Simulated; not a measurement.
# NaCrSe2, PBE with spin-orbit coupling: a self-consistent calculation at fixed positions

Program: an electronic-structure code (development build), plane waves with its own PAW datasets. The cell is strained, with displaced atoms. It was generated, and needn't be a real material.

## Input

Lengths are in Å, energies in eV and positions fractional. Keys for the starting density, mixing and convergence are left out.

```yaml
crystal:
  lattice:
    - [1.967345, 3.271105, -0.011392]
    - [-1.948095, 3.259991, -0.058334]
    - [0.079092, -2.250362, 6.883966]
  atoms:
    - { symbol: Na, position: [0.458458, 0.49395, 0.478259] }
    - { symbol: Cr, position: [0.942371, 0.998005, 0.950952], spin: 3, spin_axis: [0.5154, 0.85695, -0.00298] }
    - { symbol: Se, position: [0.216465, 0.31378, 0.802883] }
    - { symbol: Se, position: [0.837789, 0.671449, 0.189145] }
kpoints:
  mp_grid: { grid: [5, 6, 3], shift: [0.0, 0.5, 0.0] }
magnetization:
  noncollinear: true
  spin_orbit: true
scf:
  occupations: { method: fermi_dirac, width: 0.0427 }
hamiltonian:
  pseudopotentials: { kind: paw_fr }
  xc: pbe
basis:
  ecutwfc: 420
```

## Result

The moments were held by a constraint that the input above leaves out: spin_locking {"lock_directions": true}.

- Free energy: -15805.2029 eV per cell, -3951.3007 eV per atom (its zero depends on the PAW datasets)
- Energy extrapolated to zero smearing: -15805.1998 eV per cell
- Valence electrons: 55
- k-points at the start of the run: 90
- Spin: spinor wavefunctions
- Total spin moment of the cell: about (1.6, 2.6, 0.0) μB

Electrons near each atom are the smooth valence density's integral over a sphere (radii in Å: Na 1.40, Cr 1.40, Se 1.40). The spheres may overlap, only waves up to 11 Å⁻¹ are summed, and the values aren't ionic charges. The spin moments are the program's own, under a smooth weight round each atom that overlaps its neighbours', so an atom can show some of a neighbour's spin and they needn't add up to the total.

| Atom | Electrons | Spin moment (x, y, z), μB |
|---|---|---|
| Na 1 | 8.28 | 0.00, 0.00, 0.00 |
| Cr 2 | 13.30 | 1.40, 2.33, -0.01 |
| Se 3 | 15.24 | 0.00, 0.01, 0.00 |
| Se 4 | 15.05 | -0.03, -0.05, 0.00 |

Long-wave Fourier components of the smooth valence density, as the integral over the cell of the density times exp(-iG·r), in electrons:

| h k l | d, Å | Re | Im |
|---|---|---|---|
| 0 0 1 | 6.858 | 14.3 | 2.93 |
| 0 0 2 | 3.429 | -2.96 | 6.81 |
| 1 0 0 | 3.328 | 11.2 | 0.25 |
| 0 1 0 | 3.288 | -6.97 | -0.60 |
| 1 1 -1 | 3.235 | -3.48 | 0.52 |
| 0 1 -1 | 3.214 | -6.60 | -4.01 |
| 1 0 -1 | 3.190 | -0.02 | 4.64 |
| 1 1 0 | 3.093 | -6.77 | 8.26 |
| 1 0 1 | 2.830 | 33.7 | 5.15 |
| 1 1 -2 | 2.784 | 31.3 | -4.83 |
| 0 1 1 | 2.766 | 29.0 | 4.94 |
| 0 1 -2 | 2.639 | -4.30 | -3.38 |
| 1 0 -2 | 2.593 | -15.1 | 1.81 |
| 1 1 1 | 2.531 | -7.03 | 3.42 |
